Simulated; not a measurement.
# Tl2Se4Al2, PBEsol: a self-consistent calculation at fixed positions

Program: an electronic-structure code (development build), plane waves with its own PAW datasets. The cell is a known structure type with other elements put in, at an estimated volume, with no exact symmetry. It was generated, and needn't be a real material.

## Input

Lengths are in Å, energies in eV and positions fractional. Keys for the starting density, mixing and convergence are left out.

```yaml
crystal:
  lattice:
    - [-0.11602524, 0.07149122, 6.17605932]
    - [3.7079795, -3.95535348, 2.9675002]
    - [3.82209374, 3.95344248, -3.11665466]
  atoms:
    - { symbol: Tl, position: [0.239288, 0.00612, 0.987336] }
    - { symbol: Tl, position: [0.753705, 0.995003, 0.990018] }
    - { symbol: Se, position: [0.668147, 0.492743, 0.837821] }
    - { symbol: Se, position: [0.164581, 0.164723, 0.509481] }
    - { symbol: Se, position: [0.335721, 0.496873, 0.150722] }
    - { symbol: Se, position: [0.832717, 0.840294, 0.501644] }
    - { symbol: Al, position: [0.747791, 0.497372, 0.500527] }
    - { symbol: Al, position: [0.260181, 0.497854, 0.515434] }
kpoints:
  mp_grid: { grid: [4, 4, 4], shift: [0.5, 0.5, 0.0] }
magnetization:
  spin_polarized: false
scf:
  occupations: { method: fermi_dirac }
  lower_state_search: "off"
hamiltonian:
  pseudopotentials: { kind: paw }
  xc: pbesol
basis:
  ecutwfc: 420
```

## Result

- Free energy: -45342.5360 eV per cell, -5667.8170 eV per atom (its zero depends on the PAW datasets)
- Energy extrapolated to zero smearing: -45342.5347 eV per cell
- Valence electrons: 96
- k-points at the start of the run: 32
- Spin: not polarised

Electrons near each atom are the smooth valence density's integral over a sphere (radii in Å: Tl 1.40, Se 1.40, Al 1.40). The spheres may overlap, only waves up to 11 Å⁻¹ are summed, and the values aren't ionic charges.

| Atom | Electrons |
|---|---|
| Tl 1 | 11.25 |
| Tl 2 | 11.25 |
| Se 3 | 15.13 |
| Se 4 | 15.11 |
| Se 5 | 15.05 |
| Se 6 | 15.08 |
| Al 7 | 2.27 |
| Al 8 | 2.25 |

Long-wave Fourier components of the smooth valence density, as its integral over the cell times exp(-iG·r), in electrons:

| h k l | d, Å | Re | Im |
|---|---|---|---|
| 0 0 1 | 5.475 | 4.81 | 3.17 |
| 0 1 0 | 5.474 | 4.00 | -1.27 |
| 1 0 0 | 4.937 | 0.81 | 0.30 |
| 1 0 -1 | 4.865 | -1.59 | -1.26 |
| 1 1 -1 | 4.828 | 0.63 | 0.54 |
| 1 1 0 | 4.684 | 1.45 | 0.39 |
| 0 1 -1 | 3.989 | -8.35 | -1.37 |
| 0 1 1 | 3.763 | -6.93 | 0.79 |
| 1 -1 0 | 3.112 | 34.6 | 0.05 |
| 2 1 -1 | 3.086 | 29.2 | 0.61 |
| 1 0 1 | 3.064 | -31.9 | -0.19 |
| 1 1 -2 | 3.058 | -31.5 | 0.53 |
| 1 -1 -1 | 3.038 | -30.9 | -0.56 |
| 1 0 -2 | 3.013 | 34.0 | -0.94 |

This state isn't known to be the ground state.
